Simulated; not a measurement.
# ReO6Sr2Zn, r2SCAN: a self-consistent calculation at fixed positions

Program: an electronic-structure code (development build), plane waves with its own PAW datasets. The cell is strained, with displaced atoms. It was generated, and needn't be a real material.

## Input

Lengths are in Å, energies in eV and positions fractional. Keys for the starting density, mixing and convergence are left out.

```yaml
crystal:
  lattice:
    - [-0.074852, 5.515201, -0.078046]
    - [5.59845, -0.074852, -0.094288]
    - [2.829452, 2.776174, -4.094838]
  atoms:
    - { symbol: Re, position: [0.504771, 0.501304, 0.986656] }
    - { symbol: O, position: [0.267049, 0.26038, 0.483116] }
    - { symbol: O, position: [0.744434, 0.738216, 0.524153] }
    - { symbol: O, position: [0.219211, 0.302115, 0.997623] }
    - { symbol: O, position: [0.299429, 0.774646, 0.996461] }
    - { symbol: O, position: [0.778027, 0.713514, 0.997713] }
    - { symbol: O, position: [0.711976, 0.224735, 0.997136] }
    - { symbol: Sr, position: [0.749475, 0.256123, 0.510804] }
    - { symbol: Sr, position: [0.260937, 0.753759, 0.489577] }
    - { symbol: Zn, position: [0.000593, 0.007187, 0.0006] }
kpoints:
  mp_grid: { grid: [4, 4, 5], shift: [0.0, 0.0, 0.5] }
magnetization:
  spin_polarized: false
scf:
  occupations: { method: fermi_dirac }
  lower_state_search: "off"
hamiltonian:
  pseudopotentials: { kind: paw }
  xc: r2scan
basis:
  ecutwfc: 500
```

## Result

- Free energy: -24736.3228 eV per cell, -2473.6323 eV per atom (its zero depends on the PAW datasets)
- Energy extrapolated to zero smearing: -24736.2324 eV per cell
- Valence electrons: 83
- k-points at the start of the run: 42
- Spin: not polarised

Electrons near each atom are the smooth valence density's integral over a sphere (radii in Å: Re 1.40, O 0.95, Sr 1.40, Zn 1.40). The spheres may overlap, only waves up to 11 Å⁻¹ are summed, and the values aren't ionic charges.

| Atom | Electrons |
|---|---|
| Re 1 | 14.72 |
| O 2 | 5.74 |
| O 3 | 5.81 |
| O 4 | 5.82 |
| O 5 | 5.77 |
| O 6 | 5.76 |
| O 7 | 5.78 |
| Sr 8 | 8.04 |
| Sr 9 | 8.04 |
| Zn 10 | 11.72 |

Long-wave Fourier components of the smooth valence density, as its integral over the cell times exp(-iG·r), in electrons:

| h k l | d, Å | Re | Im |
|---|---|---|---|
| 0 1 1 | 4.662 | -1.98 | -1.10 |
| 1 0 1 | 4.603 | -2.99 | -0.44 |
| 0 1 0 | 4.515 | -3.10 | -0.22 |
| 1 0 0 | 4.481 | -3.13 | 0.43 |
| 0 0 1 | 4.006 | 17.9 | 1.43 |
| 1 -1 0 | 3.982 | 16.7 | 0.68 |
| 1 1 1 | 3.873 | 16.8 | 0.32 |
| 1 1 2 | 2.848 | 14.9 | 0.77 |
| 1 -1 -1 | 2.829 | 14.6 | 0.56 |
| 1 -1 1 | 2.819 | 14.6 | 2.01 |
| 0 2 1 | 2.797 | 17.0 | -0.51 |
| 2 0 1 | 2.756 | 16.9 | -1.16 |
| 1 1 0 | 2.725 | 14.2 | -0.84 |
| 0 1 2 | 2.443 | 0.82 | -1.37 |

This state isn't known to be the ground state.
